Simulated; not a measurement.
# Sn2Ca6H4Te2Cd4Cl4O6, a composed functional: a self-consistent calculation at fixed positions

Program: an electronic-structure code (development build), plane waves with its own PAW datasets. The cell is a stack of two films. It was generated, and needn't be a real material.

## Input

Lengths are in Å, energies in eV and positions fractional. Keys for the starting density, mixing and convergence are left out.

```yaml
crystal:
  lattice:
    - [7.038296, -0.002623, 0.000827]
    - [0.422103, -5.930176, -0.010224]
    - [0.001762, 0.025981, 15.008488]
  atoms:
    - { symbol: Sn, position: [0.679746, 0.87167, 0.025264] }
    - { symbol: Sn, position: [0.198179, 0.357855, 0.199837] }
    - { symbol: Ca, position: [0.940626, 0.87441, 0.286464] }
    - { symbol: Ca, position: [0.671954, 0.364708, 0.389269] }
    - { symbol: Ca, position: [0.428133, 0.865341, 0.246558] }
    - { symbol: Ca, position: [0.182365, 0.369216, 0.425349] }
    - { symbol: Ca, position: [0.731133, 0.365421, 0.157405] }
    - { symbol: Ca, position: [0.146102, 0.882647, 0.072705] }
    - { symbol: H, position: [0.917152, 0.084951, 0.400121] }
    - { symbol: H, position: [0.721829, 0.588379, 0.276983] }
    - { symbol: H, position: [0.7133, 0.122015, 0.267605] }
    - { symbol: H, position: [0.931604, 0.61002, 0.40525] }
    - { symbol: Te, position: [0.022009, 0.956233, 0.572358] }
    - { symbol: Te, position: [0.737439, 0.682921, 0.810303] }
    - { symbol: Cd, position: [0.32893, 0.412434, 0.559167] }
    - { symbol: Cd, position: [0.425519, 0.204825, 0.821915] }
    - { symbol: Cd, position: [0.911182, 0.304091, 0.958878] }
    - { symbol: Cd, position: [0.256787, 0.728228, 0.916013] }
    - { symbol: Cl, position: [0.052019, 0.058178, 0.809867] }
    - { symbol: Cl, position: [0.695753, 0.578263, 0.57164] }
    - { symbol: Cl, position: [0.192603, 0.538391, 0.723824] }
    - { symbol: Cl, position: [0.529602, 0.093341, 0.646207] }
    - { symbol: O, position: [0.091621, 0.20645, 0.544056] }
    - { symbol: O, position: [0.650567, 0.411479, 0.822826] }
    - { symbol: O, position: [0.245664, 0.359649, 0.948604] }
    - { symbol: O, position: [0.897183, 0.66243, 0.911852] }
    - { symbol: O, position: [0.230072, 0.765008, 0.518277] }
    - { symbol: O, position: [0.507042, 0.856833, 0.861727] }
kpoints:
  mp_grid: { grid: [3, 3, 2], shift: [0.0, 0.5, 0.5] }
magnetization:
  spin_polarized: false
scf:
  occupations: { method: cold, width: 0.056 }
  lower_state_search: "off"
hamiltonian:
  pseudopotentials: { kind: paw }
  xc: { exchange: r2scan, correlation: pbe }
basis:
  ecutwfc: 500
```

## Result

- Free energy: -77878.3056 eV per cell, -2781.3681 eV per atom (its zero depends on the PAW datasets)
- Energy extrapolated to zero smearing: -77878.3072 eV per cell
- Valence electrons: 268
- k-points at the start of the run: 9
- Spin: not polarised

Electrons near each atom are the smooth valence density's integral over a sphere (radii in Å: Sn 1.40, Ca 1.40, H 0.66, Te 1.40, Cd 1.40, Cl 1.28, O 0.95). The spheres may overlap, only waves up to 11 Å⁻¹ are summed, and the values aren't ionic charges.

| Atom | Electrons |
|---|---|
| Sn 1 | 12.02 |
| Sn 2 | 12.16 |
| Ca 3 | 8.43 |
| Ca 4 | 8.36 |
| Ca 5 | 8.32 |
| Ca 6 | 8.71 |
| Ca 7 | 8.36 |
| Ca 8 | 8.38 |
| H 9 | 0.66 |
| H 10 | 0.67 |
| H 11 | 0.69 |
| H 12 | 0.65 |
| Te 13 | 14.88 |
| Te 14 | 14.71 |
| Cd 15 | 18.79 |
| Cd 16 | 18.62 |
| Cd 17 | 18.58 |
| Cd 18 | 18.66 |
| Cl 19 | 6.21 |
| Cl 20 | 6.19 |
| Cl 21 | 6.23 |
| Cl 22 | 6.22 |
| O 23 | 6.04 |
| O 24 | 5.86 |
| O 25 | 5.50 |
| O 26 | 5.74 |
| O 27 | 5.65 |
| O 28 | 5.72 |

Long-wave Fourier components of the smooth valence density, as its integral over the cell times exp(-iG·r), in electrons:

| h k l | d, Å | Re | Im |
|---|---|---|---|
| 0 0 1 | 15.008 | 26.3 | 39.6 |
| 0 0 2 | 7.504 | 23.3 | 26.4 |
| 1 0 0 | 7.020 | 7.83 | -24.9 |
| 1 0 1 | 6.360 | 6.72 | 4.27 |
| 1 0 -1 | 6.358 | -6.97 | 34.2 |
| 0 1 0 | 5.930 | -16.0 | -10.6 |
| 0 1 -1 | 5.522 | 10.7 | 19.1 |
| 0 1 1 | 5.509 | 4.55 | 13.1 |
| 1 0 2 | 5.128 | 16.4 | -19.8 |
| 1 0 -2 | 5.125 | 36.4 | -6.80 |
| 0 0 3 | 5.003 | -37.7 | 57.2 |
| 1 1 0 | 4.699 | -1.96 | 6.84 |
| 0 1 -2 | 4.660 | -1.69 | 11.1 |
| 0 1 2 | 4.645 | -11.5 | -10.0 |

This state isn't known to be the ground state.
